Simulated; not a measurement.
# Ga4, HSE06: a self-consistent calculation at fixed positions

Program: an electronic-structure code (development build), plane waves with its own PAW datasets. The cell is a known structure type with other elements put in, then strained and with its atoms displaced. It was generated, and needn't be a real material.

## Input

Lengths are in Å, energies in eV and positions fractional. Keys for the starting density, mixing and convergence are left out.

```yaml
crystal:
  lattice:
    - [3.34034, -0.045556, 0.005482]
    - [1.742177, -5.373859, -0.122258]
    - [-0.007238, -0.104427, -4.603232]
  atoms:
    - { symbol: Ga, position: [0.133049, 0.835481, 0.933044] }
    - { symbol: Ga, position: [0.435337, 0.194286, 0.420227] }
    - { symbol: Ga, position: [0.95925, 0.191773, 0.086117] }
    - { symbol: Ga, position: [0.632541, 0.818538, 0.551421] }
kpoints:
  mp_grid: { grid: [4, 2, 3], shift: [0, 0, 0] }
magnetization:
  spin_polarized: false
scf:
  occupations: { method: gaussian, width: 0.031 }
hamiltonian:
  pseudopotentials: { kind: paw }
  xc: hse06
basis:
  ecutwfc: 420
```

## Result

The hybrid ran on the mesh above. Its free energy and density were then corrected to a 6×4×4 mesh, by adding the change that a PBE run showed between the two meshes.

- Free energy: -15129.2219 eV per cell, -3782.3055 eV per atom (its zero depends on the PAW datasets)
- Valence electrons: 52
- k-points at the start of the run: 14
- Spin: not polarised

Electrons near each atom are the smooth valence density's integral over a sphere (radii in Å: Ga 1.40). The spheres may overlap, only waves up to 11 Å⁻¹ are summed, and the values aren't ionic charges.

| Atom | Electrons |
|---|---|
| Ga 1 | 12.27 |
| Ga 2 | 12.40 |
| Ga 3 | 12.44 |
| Ga 4 | 12.26 |

Long-wave Fourier components of the smooth valence density, as its integral over the cell times exp(-iG·r), in electrons:

| h k l | d, Å | Re | Im |
|---|---|---|---|
| 0 1 0 | 5.345 | 18.6 | -1.22 |
| 0 0 1 | 4.599 | -0.60 | -2.95 |
| 0 1 1 | 3.569 | -14.9 | -0.62 |
| 0 1 -1 | 3.410 | 16.0 | -0.45 |
| 1 1 0 | 3.212 | -0.71 | -1.81 |
| 1 0 0 | 3.163 | 0.43 | -1.36 |
| 0 2 0 | 2.673 | -22.2 | 2.69 |
| 1 1 1 | 2.646 | 23.9 | -6.19 |
| 1 0 -1 | 2.628 | 24.1 | -6.87 |
| 1 1 -1 | 2.622 | 24.7 | -8.32 |
| 1 0 1 | 2.585 | 24.0 | -6.78 |
| 1 2 0 | 2.470 | 0.85 | 0.08 |
| 1 -1 0 | 2.404 | 2.07 | -0.29 |
| 0 2 1 | 2.359 | -8.10 | 3.31 |

This state isn't known to be the ground state.
